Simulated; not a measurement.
# Pd4In4Eu4, r2SCAN: a self-consistent calculation at fixed positions

Program: an electronic-structure code (development build), plane waves with its own PAW datasets. The cell matches entry 1524227 of the Crystallography Open Database, at 1.020 times its volume per atom.

## Input

Lengths are in Å, energies in eV and positions fractional. Keys for the starting density, mixing and convergence are left out.

```yaml
crystal:
  lattice:
    - [7.522447, 0.0, 0.0]
    - [0.0, 4.492936, 0.0]
    - [0.0, 0.0, 8.584285]
  atoms:
    - { symbol: Pd, position: [0.1417, 0.25, 0.0623] }
    - { symbol: Pd, position: [0.3583, 0.75, 0.5623] }
    - { symbol: Pd, position: [0.6417, 0.25, 0.4377] }
    - { symbol: Pd, position: [0.8583, 0.75, 0.9377] }
    - { symbol: In, position: [0.2717, 0.25, 0.3741] }
    - { symbol: In, position: [0.2283, 0.75, 0.8741] }
    - { symbol: In, position: [0.7717, 0.25, 0.1259] }
    - { symbol: In, position: [0.7283, 0.75, 0.6259] }
    - { symbol: Eu, position: [0.0348, 0.25, 0.6771] }
    - { symbol: Eu, position: [0.4652, 0.75, 0.1771] }
    - { symbol: Eu, position: [0.5348, 0.25, 0.8229] }
    - { symbol: Eu, position: [0.9652, 0.75, 0.3229] }
kpoints:
  mp_grid: { grid: [3, 4, 2], shift: [0.5, 0.0, 0.0] }
magnetization:
  spin_polarized: false
scf:
  occupations: { method: fermi_dirac }
  lower_state_search: standard
hamiltonian:
  pseudopotentials: { kind: paw }
  xc: r2scan
basis:
  ecutwfc: 500
```

## Result

- Free energy: -85488.8592 eV per cell, -7124.0716 eV per atom (its zero depends on the PAW datasets)
- Energy extrapolated to zero smearing: -85488.5225 eV per cell
- Valence electrons: 192
- k-points at the start of the run: 14 (the crystal's symmetry wasn't imposed)
- Spin: not polarised

Electrons near each atom are the smooth valence density's integral over a sphere (radii in Å: Pd 1.40, In 1.40, Eu 1.40). The spheres may overlap, only waves up to 11 Å⁻¹ are summed, and the values aren't ionic charges.

| Atom | Electrons |
|---|---|
| Pd 1 | 17.20 |
| Pd 2 | 17.20 |
| Pd 3 | 17.20 |
| Pd 4 | 17.20 |
| In 5 | 11.61 |
| In 6 | 11.61 |
| In 7 | 11.61 |
| In 8 | 11.61 |
| Eu 9 | 14.69 |
| Eu 10 | 14.69 |
| Eu 11 | 14.69 |
| Eu 12 | 14.69 |

Long-wave Fourier components of the smooth valence density, as its integral over the cell times exp(-iG·r), in electrons:

| h k l | d, Å | Re | Im |
|---|---|---|---|
| 1 0 1 | 5.658 | 16.9 | 0.00 |
| 1 0 -1 | 5.658 | 16.9 | 0.00 |
| 0 0 2 | 4.292 | 10.6 | 0.00 |
| 0 1 1 | 3.981 | -5.62 | 0.00 |
| 0 1 -1 | 3.981 | 5.62 | 0.00 |
| 2 0 0 | 3.761 | -4.83 | 0.00 |
| 1 0 2 | 3.728 | -1.99 | 0.00 |
| 1 0 -2 | 3.728 | 1.99 | 0.00 |
| 1 1 1 | 3.518 | -9.53 | 0.00 |
| 1 1 -1 | 3.518 | -9.53 | 0.00 |
| 1 -1 1 | 3.518 | 9.54 | 0.00 |
| 1 -1 -1 | 3.518 | 9.54 | 0.00 |
| 2 0 1 | 3.445 | 3.50 | 0.00 |
| 2 0 -1 | 3.445 | -3.50 | 0.00 |

This state isn't known to be the ground state.
